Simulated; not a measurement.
# NiF6Pt, r2SCAN: a self-consistent calculation at fixed positions

Program: an electronic-structure code (development build), plane waves with its own PAW datasets. The cell matches entry 1536617 of the Crystallography Open Database, at 0.973 times its volume per atom.

## Input

Lengths are in Å, energies in eV and positions fractional. Keys for the starting density, mixing and convergence are left out.

```yaml
crystal:
  lattice:
    - [2.44236831, 1.41010357, 4.51813367]
    - [-2.44236831, 1.41010357, 4.51813367]
    - [0.0, -2.82020715, 4.51813367]
  atoms:
    - { symbol: Ni, position: [0.5, 0.5, 0.5] }
    - { symbol: F, position: [0.242, 0.627, 0.882] }
    - { symbol: F, position: [0.882, 0.242, 0.627] }
    - { symbol: F, position: [0.627, 0.882, 0.242] }
    - { symbol: F, position: [0.758, 0.373, 0.118] }
    - { symbol: F, position: [0.118, 0.758, 0.373] }
    - { symbol: F, position: [0.373, 0.118, 0.758] }
    - { symbol: Pt, position: [0.0, 0.0, 0.0] }
kpoints:
  mp_grid: { grid: [5, 5, 5], shift: [0.0, 0.0, 0.0] }
magnetization:
  spin_polarized: true
scf:
  occupations: { method: cold, width: 0.0437 }
hamiltonian:
  pseudopotentials: { kind: paw }
  xc: r2scan
basis:
  ecutwfc: 500
```

## Result

- Free energy: -23237.4185 eV per cell, -2904.6773 eV per atom (its zero depends on the PAW datasets)
- Energy extrapolated to zero smearing: -23237.4185 eV per cell
- Valence electrons: 78
- k-points at the start of the run: 23
- Spin: collinear
- Total spin moment of the cell: about 2.0 μB

Electrons near each atom are the smooth valence density's integral over a sphere (radii in Å: Ni 1.38, F 0.96, Pt 1.40). The spheres may overlap, only waves up to 11 Å⁻¹ are summed, and the values aren't ionic charges. The spin moments are the program's own, from other spheres that don't overlap.

| Atom | Electrons | Spin moment, μB |
|---|---|---|
| Ni 1 | 17.96 | 1.68 |
| F 2 | 6.81 | 0.03 |
| F 3 | 6.81 | 0.03 |
| F 4 | 6.81 | 0.03 |
| F 5 | 6.81 | 0.03 |
| F 6 | 6.81 | 0.03 |
| F 7 | 6.81 | 0.03 |
| Pt 8 | 18.09 | 0.04 |

Long-wave Fourier components of the smooth valence density, as its integral over the cell times exp(-iG·r), in electrons:

| h k l | d, Å | Re | Im |
|---|---|---|---|
| 1 1 1 | 4.518 | -1.38 | 0.00 |
| 1 0 0 | 4.038 | -0.82 | 0.00 |
| 0 1 0 | 4.038 | -0.82 | 0.00 |
| 0 0 1 | 4.038 | -0.82 | 0.00 |
| 1 0 1 | 3.589 | 31.0 | 0.00 |
| 0 1 1 | 3.589 | 31.0 | 0.00 |
| 1 1 0 | 3.589 | 31.0 | 0.00 |
| 1 1 2 | 2.645 | 18.0 | 0.00 |
| 1 2 1 | 2.645 | 18.0 | 0.00 |
| 2 1 1 | 2.645 | 18.0 | 0.00 |
| 1 -1 0 | 2.442 | 7.06 | 0.00 |
| 0 1 -1 | 2.442 | 7.06 | 0.00 |
| 1 0 -1 | 2.442 | 7.06 | 0.00 |
| 1 2 2 | 2.282 | -4.44 | 0.00 |

This state isn't known to be the ground state.
